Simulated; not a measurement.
# PbTiO3, LDA with spin-orbit coupling: a self-consistent calculation at fixed positions

Program: an electronic-structure code (development build), plane waves with its own PAW datasets. The cell matches entry 2107529 of the Crystallography Open Database, at 0.973 times its volume per atom.

## Input

Lengths are in Å, energies in eV and positions fractional. Keys for the starting density, mixing and convergence are left out.

```yaml
crystal:
  lattice:
    - [3.927427, 0.0, 0.0]
    - [0.0, 3.927427, 0.0]
    - [0.0, 0.0, 3.927427]
  atoms:
    - { symbol: Pb, position: [0.0, 0.0, 0.0] }
    - { symbol: Ti, position: [0.5, 0.5, 0.5], spin: 1, spin_axis: [0.0, 0.0, 1.0] }
    - { symbol: O, position: [0.0, 0.5, 0.5] }
    - { symbol: O, position: [0.5, 0.0, 0.5] }
    - { symbol: O, position: [0.5, 0.5, 0.0] }
kpoints:
  mp_grid: { grid: [5, 5, 5], shift: [0.0, 0.0, 0.0] }
magnetization:
  noncollinear: true
  spin_orbit: true
scf:
  occupations: { method: fermi_dirac }
hamiltonian:
  pseudopotentials: { kind: paw_fr }
  xc: lda
basis:
  ecutwfc: 420
```

## Result

- Free energy: -15759.3254 eV per cell, -3151.8651 eV per atom (its zero depends on the PAW datasets)
- Energy extrapolated to zero smearing: -15759.3253 eV per cell
- Valence electrons: 44
- k-points at the start of the run: 18
- Spin: spinor wavefunctions, with every site's spin moment under 0.01 μB

Electrons near each atom are the smooth valence density's integral over a sphere (radii in Å: Pb 1.40, Ti 1.40, O 0.95). The spheres may overlap, only waves up to 11 Å⁻¹ are summed, and the values aren't ionic charges.

| Atom | Electrons |
|---|---|
| Pb 1 | 11.82 |
| Ti 2 | 11.98 |
| O 3 | 5.66 |
| O 4 | 5.66 |
| O 5 | 5.66 |

Long-wave Fourier components of the smooth valence density, as its integral over the cell times exp(-iG·r), in electrons:

| h k l | d, Å | Re | Im |
|---|---|---|---|
| 0 0 1 | 3.927 | -4.34 | 0.00 |
| 0 1 0 | 3.927 | -4.34 | 0.00 |
| 1 0 0 | 3.927 | -4.34 | 0.00 |
| 0 1 1 | 2.777 | 9.32 | 0.00 |
| 0 1 -1 | 2.777 | 9.32 | 0.00 |
| 1 0 1 | 2.777 | 9.32 | 0.00 |
| 1 0 -1 | 2.777 | 9.32 | 0.00 |
| 1 1 0 | 2.777 | 9.32 | 0.00 |
| 1 -1 0 | 2.777 | 9.32 | 0.00 |
| 1 1 1 | 2.268 | 10.3 | 0.00 |
| 1 1 -1 | 2.268 | 10.3 | 0.00 |
| 1 -1 1 | 2.268 | 10.3 | 0.00 |
| 1 -1 -1 | 2.268 | 10.3 | 0.00 |
| 0 0 2 | 1.964 | 17.6 | 0.00 |

This state isn't known to be the ground state.
